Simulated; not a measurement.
# Yb3AuAs3Ge2, PBE: a self-consistent calculation at fixed positions

Program: an electronic-structure code (development build), plane waves with its own PAW datasets. The cell is a known structure type with other elements put in, then strained and with its atoms displaced. It was generated, and needn't be a real material.

## Input

Lengths are in Å, energies in eV and positions fractional. Keys for the starting density, mixing and convergence are left out.

```yaml
crystal:
  lattice:
    - [7.045776, -0.039553, 0.129814]
    - [-3.557142, 6.052062, -0.190665]
    - [0.078453, -0.08776, 4.105968]
  atoms:
    - { symbol: Yb, position: [0.412279, 0.988953, 0.477971] }
    - { symbol: Yb, position: [0.600686, 0.600144, 0.508106] }
    - { symbol: Yb, position: [0.032875, 0.430879, 0.493933] }
    - { symbol: Au, position: [0.024413, 0.029449, 0.523199] }
    - { symbol: As, position: [0.762616, 0.993187, 0.992373] }
    - { symbol: As, position: [0.259041, 0.241041, 0.954863] }
    - { symbol: As, position: [0.007347, 0.736578, 0.00243] }
    - { symbol: Ge, position: [0.332462, 0.666367, 0.981536] }
    - { symbol: Ge, position: [0.66634, 0.31318, 0.030235] }
kpoints:
  mp_grid: { grid: [3, 3, 5], shift: [0.0, 0.5, 0.0] }
magnetization:
  spin_polarized: false
scf:
  occupations: { method: fermi_dirac }
  lower_state_search: "off"
hamiltonian:
  pseudopotentials: { kind: paw }
  xc: pbe
basis:
  ecutwfc: 420
```

## Result

- Free energy: -77696.2515 eV per cell, -8632.9168 eV per atom (its zero depends on the PAW datasets)
- Energy extrapolated to zero smearing: -77696.1091 eV per cell
- Valence electrons: 164
- k-points at the start of the run: 23
- Spin: not polarised

Electrons near each atom are the smooth valence density's integral over a sphere (radii in Å: Yb 1.40, Au 1.40, As 1.40, Ge 1.40). The spheres may overlap, only waves up to 11 Å⁻¹ are summed, and the values aren't ionic charges.

| Atom | Electrons |
|---|---|
| Yb 1 | 22.17 |
| Yb 2 | 22.12 |
| Yb 3 | 22.21 |
| Au 4 | 18.15 |
| As 5 | 14.14 |
| As 6 | 14.26 |
| As 7 | 14.12 |
| Ge 8 | 13.20 |
| Ge 9 | 13.05 |

Long-wave Fourier components of the smooth valence density, as its integral over the cell times exp(-iG·r), in electrons:

| h k l | d, Å | Re | Im |
|---|---|---|---|
| 1 -1 0 | 6.107 | 1.16 | 2.69 |
| 1 0 0 | 6.054 | 3.03 | -6.21 |
| 0 1 0 | 6.028 | 2.80 | 1.86 |
| 0 0 1 | 4.101 | -14.2 | 2.60 |
| 2 -1 0 | 3.521 | 2.54 | 17.1 |
| 1 -2 0 | 3.506 | 4.28 | -9.05 |
| 1 -1 1 | 3.492 | -5.70 | 6.07 |
| 1 1 0 | 3.475 | -4.09 | -12.3 |
| 0 1 -1 | 3.459 | 1.58 | -1.53 |
| 1 0 1 | 3.413 | 3.66 | 6.71 |
| 1 0 -1 | 3.378 | -3.47 | 1.43 |
| 0 1 1 | 3.327 | 1.66 | -1.26 |
| 1 -1 -1 | 3.324 | 1.89 | -12.2 |
| 2 -2 0 | 3.054 | 25.3 | 2.08 |

This state isn't known to be the ground state.
